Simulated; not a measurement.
# Ru2Ce2Si2, PBE: a self-consistent calculation at fixed positions

Program: an electronic-structure code (development build), plane waves with its own PAW datasets. The cell matches entry 1536468 of the Crystallography Open Database, at 1.007 times its volume per atom.

## Input

Lengths are in Å, energies in eV and positions fractional. Keys for the starting density, mixing and convergence are left out.

```yaml
crystal:
  lattice:
    - [4.20736587, 0.0, 0.0]
    - [0.0, 4.20736587, 0.0]
    - [0.0, 0.0, 6.91102699]
  atoms:
    - { symbol: Ru, position: [0.75, 0.25, 0.0] }
    - { symbol: Ru, position: [0.25, 0.75, 0.0] }
    - { symbol: Ce, position: [0.25, 0.25, 0.676] }
    - { symbol: Ce, position: [0.75, 0.75, 0.324] }
    - { symbol: Si, position: [0.25, 0.25, 0.173] }
    - { symbol: Si, position: [0.75, 0.75, 0.827] }
kpoints:
  mp_grid: { grid: [4, 4, 3], shift: [0.5, 0.5, 0.0] }
magnetization:
  spin_polarized: true
scf:
  occupations: { method: fermi_dirac, width: 0.0504 }
hamiltonian:
  pseudopotentials: { kind: paw }
  xc: pbe
basis:
  ecutwfc: 420
```

## Result

- Free energy: -26184.6615 eV per cell, -4364.1103 eV per atom (its zero depends on the PAW datasets)
- Energy extrapolated to zero smearing: -26184.6128 eV per cell
- Valence electrons: 64
- k-points at the start of the run: 6
- Spin: collinear
- Total spin moment of the cell: about 1.7 μB

Electrons near each atom are the smooth valence density's integral over a sphere (radii in Å: Ru 1.40, Ce 1.40, Si 1.40). The spheres may overlap, only waves up to 11 Å⁻¹ are summed, and the values aren't ionic charges. The spin moments are the program's own, from other spheres that don't overlap.

| Atom | Electrons | Spin moment, μB |
|---|---|---|
| Ru 1 | 15.46 | -0.04 |
| Ru 2 | 15.46 | -0.04 |
| Ce 3 | 9.36 | 0.72 |
| Ce 4 | 9.36 | 0.72 |
| Si 5 | 3.80 | 0.00 |
| Si 6 | 3.80 | 0.00 |

Long-wave Fourier components of the smooth valence density, as its integral over the cell times exp(-iG·r), in electrons:

| h k l | d, Å | Re | Im |
|---|---|---|---|
| 0 0 1 | 6.911 | 23.2 | 0.00 |
| 0 1 1 | 3.594 | 7.70 | 0.00 |
| 0 1 -1 | 3.594 | -7.70 | 0.00 |
| 1 0 1 | 3.594 | 7.70 | 0.00 |
| 1 0 -1 | 3.594 | -7.70 | 0.00 |
| 0 0 2 | 3.455 | 12.9 | 0.00 |
| 1 1 0 | 2.975 | 8.13 | 0.00 |
| 1 -1 0 | 2.975 | -8.13 | 0.00 |
| 1 1 1 | 2.733 | 20.3 | 0.00 |
| 1 1 -1 | 2.733 | 20.3 | 0.00 |
| 1 -1 1 | 2.733 | -20.3 | 0.00 |
| 1 -1 -1 | 2.733 | -20.3 | 0.00 |
| 0 1 2 | 2.670 | -6.95 | 0.00 |
| 0 1 -2 | 2.670 | 6.95 | 0.00 |

This state isn't known to be the ground state. An open f shell has many self-consistent states, and a run often ends in a higher one.
